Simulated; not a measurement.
# NiCr2S4, LDA with spin-orbit coupling: a self-consistent calculation at fixed positions

Program: an electronic-structure code (development build), plane waves with its own PAW datasets. The cell matches entry 1008079 of the Crystallography Open Database, at 0.981 times its volume per atom.

## Input

Lengths are in Å, energies in eV and positions fractional. Keys for the starting density, mixing and convergence are left out.

```yaml
crystal:
  lattice:
    - [0.0, 3.397926, 0.0]
    - [5.901661, 0.0, 0.0]
    - [-2.849419, 1.698963, -5.533115]
  atoms:
    - { symbol: Ni, position: [0.5, 0.5, 0.0] }
    - { symbol: Cr, position: [0.242, 0.7673, 0.516] }
    - { symbol: Cr, position: [0.758, 0.2327, 0.484] }
    - { symbol: S, position: [0.87, 0.478, 0.26] }
    - { symbol: S, position: [0.13, 0.522, 0.74] }
    - { symbol: S, position: [0.381, 0.942, 0.238] }
    - { symbol: S, position: [0.619, 0.058, 0.762] }
kpoints:
  mp_grid: { grid: [6, 4, 3], shift: [0.0, 0.0, 0.5] }
magnetization:
  noncollinear: true
  spin_orbit: true
scf:
  occupations: { method: fermi_dirac }
hamiltonian:
  pseudopotentials: { kind: paw_fr }
  xc: lda
basis:
  ecutwfc: 420
```

## Result

- Free energy: -15901.0437 eV per cell, -2271.5777 eV per atom (its zero depends on the PAW datasets)
- Energy extrapolated to zero smearing: -15900.8641 eV per cell
- Valence electrons: 70
- k-points at the start of the run: 38
- Spin: spinor wavefunctions, with every site's spin moment under 0.01 μB

Electrons near each atom are the smooth valence density's integral over a sphere (radii in Å: Ni 1.38, Cr 1.40, S 1.32). The spheres may overlap, only waves up to 11 Å⁻¹ are summed, and the values aren't ionic charges.

| Atom | Electrons |
|---|---|
| Ni 1 | 17.84 |
| Cr 2 | 13.53 |
| Cr 3 | 13.53 |
| S 4 | 5.41 |
| S 5 | 5.41 |
| S 6 | 5.36 |
| S 7 | 5.36 |

Long-wave Fourier components of the smooth valence density, as its integral over the cell times exp(-iG·r), in electrons:

| h k l | d, Å | Re | Im |
|---|---|---|---|
| 0 0 1 | 5.533 | -7.74 | 0.00 |
| 0 1 0 | 5.247 | -14.0 | 0.00 |
| 0 1 -1 | 5.168 | -17.1 | 0.00 |
| 1 0 0 | 3.248 | -13.3 | 0.00 |
| 1 0 1 | 3.248 | -13.3 | 0.00 |
| 0 1 1 | 3.154 | -15.9 | 0.00 |
| 0 1 -2 | 3.102 | -15.5 | 0.00 |
| 0 2 -1 | 2.950 | 27.1 | 0.00 |
| 1 1 0 | 2.945 | 26.8 | 0.00 |
| 1 -1 1 | 2.945 | 26.8 | 0.00 |
| 0 0 2 | 2.767 | 21.6 | 0.00 |
| 0 2 0 | 2.623 | 2.86 | 0.00 |
| 1 1 1 | 2.609 | -10.6 | 0.00 |
| 1 -1 0 | 2.609 | -10.6 | 0.00 |

A later search on this cell and these settings reached a lower state, so the state above isn't the ground state.
